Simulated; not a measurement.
# CaTiO3, a composed functional: a self-consistent calculation at fixed positions

Program: an electronic-structure code (development build), plane waves with its own PAW datasets. The cell is strained, with displaced atoms. It was generated, and needn't be a real material.

## Input

Lengths are in Å, energies in eV and positions fractional. Keys for the starting density, mixing and convergence are left out.

```yaml
crystal:
  lattice:
    - [3.677627, 0.021978, -0.031383]
    - [0.021978, 3.631545, -0.052008]
    - [-0.031383, -0.052008, 3.709688]
  atoms:
    - { symbol: Ca, position: [0.991523, 0.003928, 0.99035] }
    - { symbol: Ti, position: [0.510074, 0.47602, 0.511713], spin: 1.0 }
    - { symbol: O, position: [0.507064, 0.507223, 0.996891] }
    - { symbol: O, position: [0.997545, 0.4865, 0.512009] }
    - { symbol: O, position: [0.492589, 0.987343, 0.502507] }
kpoints:
  mp_grid: { grid: [3, 3, 3], shift: [0, 0, 0] }
magnetization:
  spin_polarized: true
scf:
  occupations: { method: cold, width: 0.1994 }
hamiltonian:
  pseudopotentials: { kind: paw }
  xc:
    exchange: pbe
    correlation: pbe
    exx: { coeff: 0.307, omega: 0.269 }
basis:
  ecutwfc: 420
```

## Result

The hybrid ran on the mesh above. Its free energy and density were then corrected to a 5×5×5 mesh, by adding the change that a PBE run showed between the two meshes.

- Free energy: -6025.9730 eV per cell, -1205.1946 eV per atom (its zero depends on the PAW datasets)
- Valence electrons: 40
- k-points at the start of the run: 14
- Spin: collinear, with every site's spin moment under 0.01 μB

Electrons near each atom are the smooth valence density's integral over a sphere (radii in Å: Ca 1.40, Ti 1.40, O 0.95). The spheres may overlap, only waves up to 11 Å⁻¹ are summed, and the values aren't ionic charges.

| Atom | Electrons |
|---|---|
| Ca 1 | 8.47 |
| Ti 2 | 13.44 |
| O 3 | 5.91 |
| O 4 | 5.93 |
| O 5 | 5.94 |

Long-wave Fourier components of the smooth valence density, as the integral over the cell of the density times exp(-iG·r), in electrons:

| h k l | d, Å | Re | Im |
|---|---|---|---|
| 0 0 1 | 3.708 | -6.76 | 1.59 |
| 1 0 0 | 3.677 | -6.75 | 0.95 |
| 0 1 0 | 3.630 | -6.63 | -1.19 |
| 1 0 -1 | 2.633 | 7.22 | 0.18 |
| 0 1 -1 | 2.631 | 6.98 | 1.55 |
| 1 1 0 | 2.599 | 7.11 | -0.61 |
| 1 0 1 | 2.589 | 7.00 | 0.16 |
| 1 -1 0 | 2.568 | 6.87 | -0.54 |
| 0 1 1 | 2.558 | 6.98 | 0.54 |
| 1 1 -1 | 2.161 | 9.00 | -0.26 |
| 1 -1 1 | 2.120 | 8.94 | 1.43 |
| 1 -1 -1 | 2.103 | 8.75 | 0.68 |
| 1 1 1 | 2.097 | 8.62 | 0.49 |
| 0 0 2 | 1.854 | 15.6 | -0.63 |

This state isn't known to be the ground state. A hybrid can settle in a wrong state on a partly filled d or f shell, so these values are doubtful.
